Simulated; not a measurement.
# Sr3Li3Pb3, PBE: a self-consistent calculation at fixed positions

Program: an electronic-structure code (development build), plane waves with its own PAW datasets. The cell is a known structure type with other elements put in, then strained and with its atoms displaced. It was generated, and needn't be a real material.

## Input

Lengths are in Å, energies in eV and positions fractional. Keys for the starting density, mixing and convergence are left out.

```yaml
crystal:
  lattice:
    - [2.545538, 4.421424, 0.001003]
    - [-2.566728, 4.433658, 0.00081]
    - [0.00043, 0.002331, 11.385623]
  atoms:
    - { symbol: Sr, position: [0.05652, 0.989865, 0.328043] }
    - { symbol: Sr, position: [0.976776, 0.997951, 0.663074] }
    - { symbol: Sr, position: [0.075936, 0.987459, 0.979006] }
    - { symbol: Li, position: [0.656245, 0.650519, 0.209453] }
    - { symbol: Li, position: [0.620285, 0.687577, 0.790898] }
    - { symbol: Li, position: [0.310215, 0.335187, 0.507509] }
    - { symbol: Pb, position: [0.326288, 0.367463, 0.149788] }
    - { symbol: Pb, position: [0.303656, 0.332373, 0.85502] }
    - { symbol: Pb, position: [0.67376, 0.640186, 0.509221] }
kpoints:
  mp_grid: { grid: [4, 4, 2], shift: [0.0, 0.0, 0.5] }
magnetization:
  spin_polarized: false
scf:
  occupations: { method: fermi_dirac }
  lower_state_search: "off"
hamiltonian:
  pseudopotentials: { kind: paw }
  xc: pbe
basis:
  ecutwfc: 420
```

## Result

- Free energy: -46969.2721 eV per cell, -5218.8080 eV per atom (its zero depends on the PAW datasets)
- Energy extrapolated to zero smearing: -46969.2065 eV per cell
- Valence electrons: 81
- k-points at the start of the run: 16
- Spin: not polarised

Electrons near each atom are the smooth valence density's integral over a sphere (radii in Å: Sr 1.40, Li 1.40, Pb 1.40). The spheres may overlap, only waves up to 11 Å⁻¹ are summed, and the values aren't ionic charges.

| Atom | Electrons |
|---|---|
| Sr 1 | 8.03 |
| Sr 2 | 8.05 |
| Sr 3 | 8.10 |
| Li 4 | 2.60 |
| Li 5 | 2.62 |
| Li 6 | 2.60 |
| Pb 7 | 12.11 |
| Pb 8 | 12.17 |
| Pb 9 | 12.16 |

Long-wave Fourier components of the smooth valence density, as its integral over the cell times exp(-iG·r), in electrons:

| h k l | d, Å | Re | Im |
|---|---|---|---|
| 0 0 1 | 11.386 | 1.31 | 1.64 |
| 0 0 2 | 5.693 | 2.87 | 0.20 |
| 0 1 0 | 4.437 | -2.22 | -5.56 |
| 1 1 0 | 4.428 | 1.55 | 2.00 |
| 1 0 0 | 4.418 | 1.88 | -12.7 |
| 0 1 1 | 4.134 | 0.49 | -11.9 |
| 0 1 -1 | 4.134 | -0.51 | -16.3 |
| 1 1 1 | 4.127 | -1.55 | 12.4 |
| 1 1 -1 | 4.126 | -1.42 | 16.2 |
| 1 0 1 | 4.119 | -2.58 | -17.8 |
| 1 0 -1 | 4.119 | 1.66 | -20.4 |
| 0 0 3 | 3.795 | -14.7 | 5.93 |
| 0 1 2 | 3.500 | -0.87 | 9.37 |
| 0 1 -2 | 3.499 | -3.62 | 2.54 |

This state isn't known to be the ground state.
